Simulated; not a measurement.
# P10Tb2, a composed functional +U: a self-consistent calculation at fixed positions

Program: an electronic-structure code (development build), plane waves with its own PAW datasets. The cell is a known structure type with other elements put in, then strained and with its atoms displaced. It was generated, and needn't be a real material.

## Input

Lengths are in Å, energies in eV and positions fractional. Keys for the starting density, mixing and convergence are left out.

```yaml
crystal:
  lattice:
    - [4.917434, -0.005869, 0.000721]
    - [-0.011249, 9.399679, -0.008332]
    - [-1.166325, -0.00323, 5.18653]
  atoms:
    - { symbol: P, position: [0.272716, 0.249479, 0.90771] }
    - { symbol: P, position: [0.741847, 0.733883, 0.082996] }
    - { symbol: P, position: [0.41013, 0.586666, 0.056087] }
    - { symbol: P, position: [0.59737, 0.087416, 0.965658] }
    - { symbol: P, position: [0.659919, 0.404701, 0.94346] }
    - { symbol: P, position: [0.371784, 0.905733, 0.071777] }
    - { symbol: P, position: [0.280159, 0.52026, 0.389827] }
    - { symbol: P, position: [0.688195, 0.030325, 0.570907] }
    - { symbol: P, position: [0.708275, 0.457537, 0.592614] }
    - { symbol: P, position: [0.273955, 0.967916, 0.421084] }
    - { symbol: Tb, position: [0.011407, 0.243637, 0.353139] }
    - { symbol: Tb, position: [0.964256, 0.748737, 0.661644] }
kpoints:
  mp_grid: { grid: [4, 2, 4], shift: [0.5, 0.0, 0.0] }
magnetization:
  spin_polarized: false
scf:
  occupations: { method: fermi_dirac }
hamiltonian:
  pseudopotentials: { kind: paw }
  xc: { exchange: { slater: 0.71, rpbe: 0.29 }, correlation: lyp }
  hubbard:
    projectors: all-electron-ortho-atomic
    sites: [{ species: Tb, l: f, u_eff: 2.87 }]
basis:
  ecutwfc: 420
```

## Result

- Free energy: -26719.1442 eV per cell, -2226.5954 eV per atom (its zero depends on the PAW datasets)
- Energy extrapolated to zero smearing: -26719.0314 eV per cell
- Valence electrons: 88
- k-points at the start of the run: 16
- Spin: not polarised

Electrons near each atom are the smooth valence density's integral over a sphere (radii in Å: P 1.39, Tb 1.40). The spheres may overlap, only waves up to 11 Å⁻¹ are summed, and the values aren't ionic charges.

| Atom | Electrons |
|---|---|
| P 1 | 4.60 |
| P 2 | 4.67 |
| P 3 | 4.99 |
| P 4 | 4.84 |
| P 5 | 4.94 |
| P 6 | 4.84 |
| P 7 | 4.72 |
| P 8 | 4.71 |
| P 9 | 4.91 |
| P 10 | 4.90 |
| Tb 11 | 16.83 |
| Tb 12 | 16.79 |

Eigenvalues of the Hubbard occupation matrices (for one spin):

- Tb 11 4f: 0.04 0.08 0.09 0.99 1.00 1.00 1.00
- Tb 12 4f: 0.05 0.08 0.10 1.00 1.00 1.00 1.00

Long-wave Fourier components of the smooth valence density, as its integral over the cell times exp(-iG·r), in electrons:

| h k l | d, Å | Re | Im |
|---|---|---|---|
| 0 1 0 | 9.400 | 0.14 | -0.64 |
| 0 0 1 | 5.187 | -10.3 | -0.25 |
| 1 0 0 | 4.798 | 16.5 | 2.57 |
| 0 2 0 | 4.700 | -19.0 | -0.96 |
| 0 1 -1 | 4.545 | 16.4 | 2.20 |
| 0 1 1 | 4.538 | -18.6 | 0.65 |
| 1 -1 0 | 4.278 | 3.50 | -1.39 |
| 1 1 0 | 4.269 | -3.65 | -1.51 |
| 1 0 -1 | 3.984 | -12.4 | -1.03 |
| 1 -1 -1 | 3.670 | -23.8 | -2.92 |
| 1 1 -1 | 3.667 | 22.0 | 2.82 |
| 0 2 -1 | 3.486 | 7.96 | 1.20 |
| 0 2 1 | 3.480 | 5.61 | -1.74 |
| 1 -2 0 | 3.362 | -29.2 | -1.70 |

This state isn't known to be the ground state.
